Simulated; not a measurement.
# Y2Ge2Al2, r2SCAN with spin-orbit coupling: a self-consistent calculation at fixed positions

Program: an electronic-structure code (development build), plane waves with its own PAW datasets. The cell is strained, with displaced atoms. It was generated, and needn't be a real material.

## Input

Lengths are in Å, energies in eV and positions fractional. Keys for the starting density, mixing and convergence are left out.

```yaml
crystal:
  lattice:
    - [4.162557, -0.044875, 0.037163]
    - [2.139112, -5.453991, -0.044651]
    - [-0.052891, -0.06983, -6.008163]
  atoms:
    - { symbol: "Y", position: [0.325953, 0.398603, 0.731419] }
    - { symbol: "Y", position: [0.620639, 0.622675, 0.267363] }
    - { symbol: Ge, position: [0.619081, 0.801368, 0.746121] }
    - { symbol: Ge, position: [0.335398, 0.167646, 0.203364] }
    - { symbol: Al, position: [0.953724, 0.042097, 0.980821] }
    - { symbol: Al, position: [0.12453, 0.964066, 0.507374] }
kpoints:
  mp_grid: { grid: [5, 4, 3], shift: [0.5, 0.0, 0.0] }
magnetization:
  noncollinear: true
  spin_orbit: true
scf:
  occupations: { method: cold, width: 0.0109 }
hamiltonian:
  pseudopotentials: { kind: paw_fr }
  xc: r2scan
basis:
  ecutwfc: 500
```

## Result

- Free energy: -17393.3219 eV per cell, -2898.8870 eV per atom (its zero depends on the PAW datasets)
- Energy extrapolated to zero smearing: -17393.3219 eV per cell
- Valence electrons: 56
- k-points at the start of the run: 31
- Spin: spinor wavefunctions, with every site's spin moment under 0.01 μB

Electrons near each atom are the smooth valence density's integral over a sphere (radii in Å: Y 1.40, Ge 1.40, Al 1.40). The spheres may overlap, only waves up to 11 Å⁻¹ are summed, and the values aren't ionic charges.

| Atom | Electrons |
|---|---|
| Y 1 | 8.79 |
| Y 2 | 8.83 |
| Ge 3 | 13.11 |
| Ge 4 | 13.13 |
| Al 5 | 2.04 |
| Al 6 | 2.17 |

Long-wave Fourier components of the smooth valence density, as its integral over the cell times exp(-iG·r), in electrons:

| h k l | d, Å | Re | Im |
|---|---|---|---|
| 0 0 1 | 6.006 | 1.31 | 0.87 |
| 0 1 0 | 5.429 | 0.83 | 1.79 |
| 0 1 1 | 4.076 | -8.34 | -5.97 |
| 0 1 -1 | 3.981 | 13.7 | -1.55 |
| 1 1 0 | 3.914 | -19.6 | -5.85 |
| 1 0 0 | 3.858 | -19.8 | -3.81 |
| 1 1 -1 | 3.292 | 3.61 | 0.75 |
| 1 0 -1 | 3.284 | 6.10 | -0.95 |
| 1 1 1 | 3.267 | -8.65 | 0.37 |
| 1 0 1 | 3.209 | -6.93 | -2.69 |
| 0 0 2 | 3.003 | -27.0 | -5.85 |
| 1 2 0 | 2.761 | 4.27 | -0.92 |
| 0 2 0 | 2.715 | -10.2 | -2.62 |
| 1 -1 0 | 2.702 | 17.0 | 2.37 |

This state isn't known to be the ground state.
